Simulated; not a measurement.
# Ba4I4F4, r2SCAN: a self-consistent calculation at fixed positions

Program: an electronic-structure code (development build), plane waves with its own PAW datasets. The cell is a slab in vacuum. It was generated, and needn't be a real material.

## Input

Lengths are in Å, energies in eV and positions fractional. Keys for the starting density, mixing and convergence are left out.

```yaml
crystal:
  lattice:
    - [7.877154, 0.0, 0.0]
    - [-0.007994, 4.593023, 0.0]
    - [0.0, 0.0, 23.93802764]
  atoms:
    - { symbol: Ba, position: [0.17627, 0.248529, 0.35508356] }
    - { symbol: Ba, position: [0.177303, 0.257634, 0.55020299] }
    - { symbol: Ba, position: [0.839568, 0.763926, 0.45559932] }
    - { symbol: Ba, position: [0.838218, 0.756538, 0.64283067] }
    - { symbol: I, position: [0.646783, 0.246648, 0.35843575] }
    - { symbol: I, position: [0.656294, 0.263354, 0.54865019] }
    - { symbol: I, position: [0.351917, 0.752757, 0.45650379] }
    - { symbol: I, position: [0.358496, 0.773434, 0.64482894] }
    - { symbol: F, position: [0.987611, 0.742032, 0.35933148] }
    - { symbol: F, position: [0.009345, 0.749567, 0.54947512] }
    - { symbol: F, position: [0.00588, 0.264576, 0.44962996] }
    - { symbol: F, position: [0.014618, 0.258623, 0.64491644] }
kpoints:
  mp_grid: { grid: [3, 4, 1], shift: [0.5, 0.0, 0.0] }
magnetization:
  spin_polarized: false
scf:
  occupations: { method: gaussian, width: 0.1774 }
  lower_state_search: "off"
hamiltonian:
  pseudopotentials: { kind: paw }
  xc: r2scan
efield:
  axis: 3
  dipole_correction: true
  amplitude: -0.023
basis:
  ecutwfc: 500
```

## Result

- Free energy: -57233.1438 eV per cell, -4769.4287 eV per atom (its zero depends on the PAW datasets)
- Energy extrapolated to zero smearing: -57233.1438 eV per cell
- Valence electrons: 136
- k-points at the start of the run: 7
- Spin: not polarised

Electrons near each atom are the smooth valence density's integral over a sphere (radii in Å: Ba 1.40, I 1.40, F 0.96). The spheres may overlap, only waves up to 11 Å⁻¹ are summed, and the values aren't ionic charges.

| Atom | Electrons |
|---|---|
| Ba 1 | 7.28 |
| Ba 2 | 7.35 |
| Ba 3 | 7.35 |
| Ba 4 | 7.30 |
| I 5 | 15.14 |
| I 6 | 15.19 |
| I 7 | 15.18 |
| I 8 | 15.15 |
| F 9 | 6.71 |
| F 10 | 6.74 |
| F 11 | 6.73 |
| F 12 | 6.71 |

Long-wave Fourier components of the smooth valence density, as its integral over the cell times exp(-iG·r), in electrons:

| h k l | d, Å | Re | Im |
|---|---|---|---|
| 0 0 1 | 23.938 | -106 | 1.08 |
| 0 0 2 | 11.969 | 39.1 | -1.17 |
| 0 0 3 | 7.979 | 17.1 | 0.35 |
| 1 0 0 | 7.877 | 5.63 | -0.71 |
| 1 0 1 | 7.482 | 1.96 | 0.33 |
| 1 0 -1 | 7.482 | -11.2 | 0.49 |
| 1 0 2 | 6.580 | -3.58 | 0.17 |
| 1 0 -2 | 6.580 | 7.94 | -0.11 |
| 0 0 4 | 5.984 | -30.3 | 0.32 |
| 1 0 3 | 5.606 | -3.19 | 0.02 |
| 1 0 -3 | 5.606 | 4.15 | 0.41 |
| 0 0 5 | 4.788 | 6.76 | -0.06 |
| 1 0 4 | 4.765 | 13.8 | -1.00 |
| 1 0 -4 | 4.765 | -17.7 | -1.47 |

This state isn't known to be the ground state.
